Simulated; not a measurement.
# In8Ni2Ho2, PBE: a self-consistent calculation at fixed positions

Program: an electronic-structure code (development build), plane waves with its own PAW datasets. The cell is a known structure type with other elements put in, then strained and with its atoms displaced. It was generated, and needn't be a real material.

## Input

Lengths are in Å, energies in eV and positions fractional. Keys for the starting density, mixing and convergence are left out.

```yaml
crystal:
  lattice:
    - [4.526806, 0.01082, 0.092057]
    - [2.243009, -8.845369, 0.236267]
    - [-0.148315, 0.162617, -7.275288]
  atoms:
    - { symbol: In, position: [0.50779, 0.981144, 0.997435] }
    - { symbol: In, position: [0.46101, 0.989738, 0.499952] }
    - { symbol: Ni, position: [0.742079, 0.44608, 0.757111] }
    - { symbol: Ni, position: [0.233531, 0.546575, 0.217079] }
    - { symbol: In, position: [0.291975, 0.378664, 0.928769] }
    - { symbol: In, position: [0.700114, 0.598454, 0.454486] }
    - { symbol: In, position: [0.740573, 0.584378, 0.100808] }
    - { symbol: In, position: [0.332911, 0.354426, 0.510807] }
    - { symbol: Ho, position: [0.084004, 0.753778, 0.758552] }
    - { symbol: Ho, position: [0.905983, 0.209526, 0.247519] }
    - { symbol: In, position: [0.97615, 0.167024, 0.808672] }
    - { symbol: In, position: [0.002864, 0.856742, 0.217164] }
kpoints:
  mp_grid: { grid: [4, 2, 3], shift: [0.5, 0.5, 0.5] }
magnetization:
  spin_polarized: false
scf:
  occupations: { method: fermi_dirac }
  lower_state_search: "off"
hamiltonian:
  pseudopotentials: { kind: paw }
  xc: pbe
basis:
  ecutwfc: 420
```

## Result

- Free energy: -79098.0156 eV per cell, -6591.5013 eV per atom (its zero depends on the PAW datasets)
- Energy extrapolated to zero smearing: -79097.2610 eV per cell
- Valence electrons: 182
- k-points at the start of the run: 12
- Spin: not polarised

Electrons near each atom are the smooth valence density's integral over a sphere (radii in Å: In 1.40, Ni 1.38, Ho 1.40). The spheres may overlap, only waves up to 11 Å⁻¹ are summed, and the values aren't ionic charges.

| Atom | Electrons |
|---|---|
| In 1 | 11.48 |
| In 2 | 11.36 |
| Ni 3 | 17.56 |
| Ni 4 | 17.75 |
| In 5 | 11.62 |
| In 6 | 11.56 |
| In 7 | 11.73 |
| In 8 | 11.48 |
| Ho 9 | 18.83 |
| Ho 10 | 18.91 |
| In 11 | 11.53 |
| In 12 | 11.50 |

Long-wave Fourier components of the smooth valence density, as the integral over the cell of the density times exp(-iG·r), in electrons:

| h k l | d, Å | Re | Im |
|---|---|---|---|
| 0 1 0 | 8.844 | -26.4 | -3.74 |
| 0 0 1 | 7.266 | 9.27 | -4.40 |
| 0 1 -1 | 5.739 | -0.75 | 1.99 |
| 0 1 1 | 5.497 | 0.53 | -0.82 |
| 0 2 0 | 4.422 | 12.3 | -0.07 |
| 1 0 0 | 4.389 | 18.0 | 1.48 |
| 1 1 0 | 4.377 | 7.31 | -0.20 |
| 0 2 -1 | 3.853 | 25.0 | 7.93 |
| 1 1 -1 | 3.835 | -3.94 | 4.65 |
| 1 0 -1 | 3.806 | 13.3 | 2.04 |
| 1 0 1 | 3.710 | 7.68 | -3.33 |
| 0 2 1 | 3.706 | -18.2 | -8.06 |
| 1 1 1 | 3.668 | 10.2 | 4.52 |
| 0 0 2 | 3.633 | -31.4 | 1.23 |

This state isn't known to be the ground state. Spin polarisation was switched off, and a magnetic state may lie much lower.
